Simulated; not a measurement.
# K2Cu2S8Ho4, RPBE: a self-consistent calculation at fixed positions

Program: an electronic-structure code (development build), plane waves with its own PAW datasets. The cell is a slab in vacuum. It was generated, and needn't be a real material.

## Input

Lengths are in Å, energies in eV and positions fractional. Keys for the starting density, mixing and convergence are left out.

```yaml
crystal:
  lattice:
    - [6.833334, 0.0, 0.0]
    - [-0.006411, -13.491469, 0.0]
    - [0.0, 0.0, 11.466487]
  atoms:
    - { symbol: K, position: [0.872207, 0.271208, 0.149133] }
    - { symbol: K, position: [0.250811, 0.754266, 0.061455] }
    - { symbol: Cu, position: [0.37148, 0.263623, 0.039261] }
    - { symbol: Cu, position: [0.746964, 0.7514, 0.158512] }
    - { symbol: S, position: [0.552941, 0.607416, 0.1909] }
    - { symbol: S, position: [0.530998, 0.105183, 0.018957] }
    - { symbol: S, position: [0.51726, 0.387226, 0.021963] }
    - { symbol: S, position: [0.57875, 0.880828, 0.184357] }
    - { symbol: Ho, position: [0.392681, 0.047689, 0.220108] }
    - { symbol: Ho, position: [0.864262, 0.570948, 0.307055] }
    - { symbol: Ho, position: [0.864092, 0.933247, 0.297462] }
    - { symbol: Ho, position: [0.380848, 0.446995, 0.232096] }
    - { symbol: S, position: [0.26544, 0.253988, 0.233693] }
    - { symbol: S, position: [0.006811, 0.757283, 0.283516] }
    - { symbol: S, position: [0.017272, 0.004855, 0.109256] }
    - { symbol: S, position: [0.044957, 0.493342, 0.109132] }
kpoints:
  mp_grid: { grid: [3, 2, 1], shift: [0.0, 0.0, 0.0] }
magnetization:
  spin_polarized: false
scf:
  occupations: { method: fermi_dirac, width: 0.1243 }
  lower_state_search: "off"
hamiltonian:
  pseudopotentials: { kind: paw }
  xc: rpbe
basis:
  ecutwfc: 420
```

## Result

- Free energy: -68916.4219 eV per cell, -4307.2764 eV per atom (its zero depends on the PAW datasets)
- Energy extrapolated to zero smearing: -68914.4981 eV per cell
- Valence electrons: 188
- k-points at the start of the run: 4
- Spin: not polarised

Electrons near each atom are the smooth valence density's integral over a sphere (radii in Å: K 1.40, Cu 1.40, S 1.32, Ho 1.40). The spheres may overlap, only waves up to 11 Å⁻¹ are summed, and the values aren't ionic charges.

| Atom | Electrons |
|---|---|
| K 1 | 7.85 |
| K 2 | 7.81 |
| Cu 3 | 18.81 |
| Cu 4 | 18.72 |
| S 5 | 5.43 |
| S 6 | 5.17 |
| S 7 | 5.50 |
| S 8 | 5.57 |
| Ho 9 | 18.93 |
| Ho 10 | 18.98 |
| Ho 11 | 19.12 |
| Ho 12 | 18.99 |
| S 13 | 5.32 |
| S 14 | 5.41 |
| S 15 | 5.20 |
| S 16 | 5.19 |

Long-wave Fourier components of the smooth valence density, as the integral over the cell of the density times exp(-iG·r), in electrons:

| h k l | d, Å | Re | Im |
|---|---|---|---|
| 0 1 0 | 13.492 | -1.86 | 4.27 |
| 0 0 1 | 11.466 | 58.8 | -139 |
| 0 1 1 | 8.737 | 17.3 | -17.7 |
| 0 1 -1 | 8.737 | -16.0 | -19.3 |
| 1 0 0 | 6.833 | -16.0 | 4.71 |
| 0 2 0 | 6.746 | 7.53 | 7.24 |
| 1 -1 0 | 6.097 | 43.5 | -27.6 |
| 1 1 0 | 6.095 | -42.9 | 34.0 |
| 1 0 1 | 5.870 | -14.5 | -14.8 |
| 1 0 -1 | 5.870 | -40.3 | -20.0 |
| 0 2 1 | 5.814 | -24.3 | -16.3 |
| 0 2 -1 | 5.814 | -33.0 | 26.7 |
| 0 0 2 | 5.733 | -57.2 | -43.6 |
| 1 -1 1 | 5.383 | -4.44 | -42.9 |

This state isn't known to be the ground state. Spin polarisation was switched off, and a magnetic state may lie much lower.
